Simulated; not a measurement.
# Hf2Co4, r2SCAN: a self-consistent calculation at fixed positions

Program: an electronic-structure code (development build), plane waves with its own PAW datasets. The cell matches entry 1524140 of the Crystallography Open Database, at 0.978 times its volume per atom.

## Input

Lengths are in Å, energies in eV and positions fractional. Keys for the starting density, mixing and convergence are left out.

```yaml
crystal:
  lattice:
    - [0.0, 3.42363, 3.42363]
    - [3.42363, 0.0, 3.42363]
    - [3.42363, 3.42363, 0.0]
  atoms:
    - { symbol: Hf, position: [0.0, 0.0, 0.0] }
    - { symbol: Hf, position: [0.25, 0.25, 0.25] }
    - { symbol: Co, position: [0.625, 0.625, 0.625] }
    - { symbol: Co, position: [0.125, 0.625, 0.625] }
    - { symbol: Co, position: [0.625, 0.625, 0.125] }
    - { symbol: Co, position: [0.625, 0.125, 0.625] }
kpoints:
  mp_grid: { grid: [5, 5, 5], shift: [0.0, 0.0, 0.0] }
magnetization:
  spin_polarized: false
scf:
  occupations: { method: fermi_dirac }
  lower_state_search: "off"
hamiltonian:
  pseudopotentials: { kind: paw }
  xc: r2scan
basis:
  ecutwfc: 500
```

## Result

- Free energy: -51993.4948 eV per cell, -8665.5825 eV per atom (its zero depends on the PAW datasets)
- Energy extrapolated to zero smearing: -51993.3617 eV per cell
- Valence electrons: 120
- k-points at the start of the run: 10
- Spin: not polarised

Electrons near each atom are the smooth valence density's integral over a sphere (radii in Å: Hf 1.40, Co 1.39). The spheres may overlap, only waves up to 11 Å⁻¹ are summed, and the values aren't ionic charges.

| Atom | Electrons |
|---|---|
| Hf 1 | 24.14 |
| Hf 2 | 24.14 |
| Co 3 | 17.14 |
| Co 4 | 17.14 |
| Co 5 | 17.14 |
| Co 6 | 17.14 |

Long-wave Fourier components of the smooth valence density, as its integral over the cell times exp(-iG·r), in electrons:

| h k l | d, Å | Re | Im |
|---|---|---|---|
| 0 1 0 | 3.953 | 0.14 | -0.14 |
| 1 0 0 | 3.953 | 0.14 | -0.14 |
| 0 0 1 | 3.953 | 0.14 | -0.14 |
| 1 1 1 | 3.953 | 0.14 | 0.14 |
| 1 -1 0 | 2.421 | 29.4 | 0.00 |
| 0 1 -1 | 2.421 | 29.4 | 0.00 |
| 1 0 -1 | 2.421 | 29.4 | 0.00 |
| 1 2 1 | 2.421 | 29.4 | 0.00 |
| 2 1 1 | 2.421 | 29.4 | 0.00 |
| 1 1 2 | 2.421 | 29.4 | 0.00 |
| 0 2 1 | 2.064 | 26.5 | 26.5 |
| 1 1 -1 | 2.064 | 26.5 | -26.5 |
| 1 2 0 | 2.064 | 26.5 | 26.5 |
| 1 -1 1 | 2.064 | 26.5 | -26.5 |

This state isn't known to be the ground state.
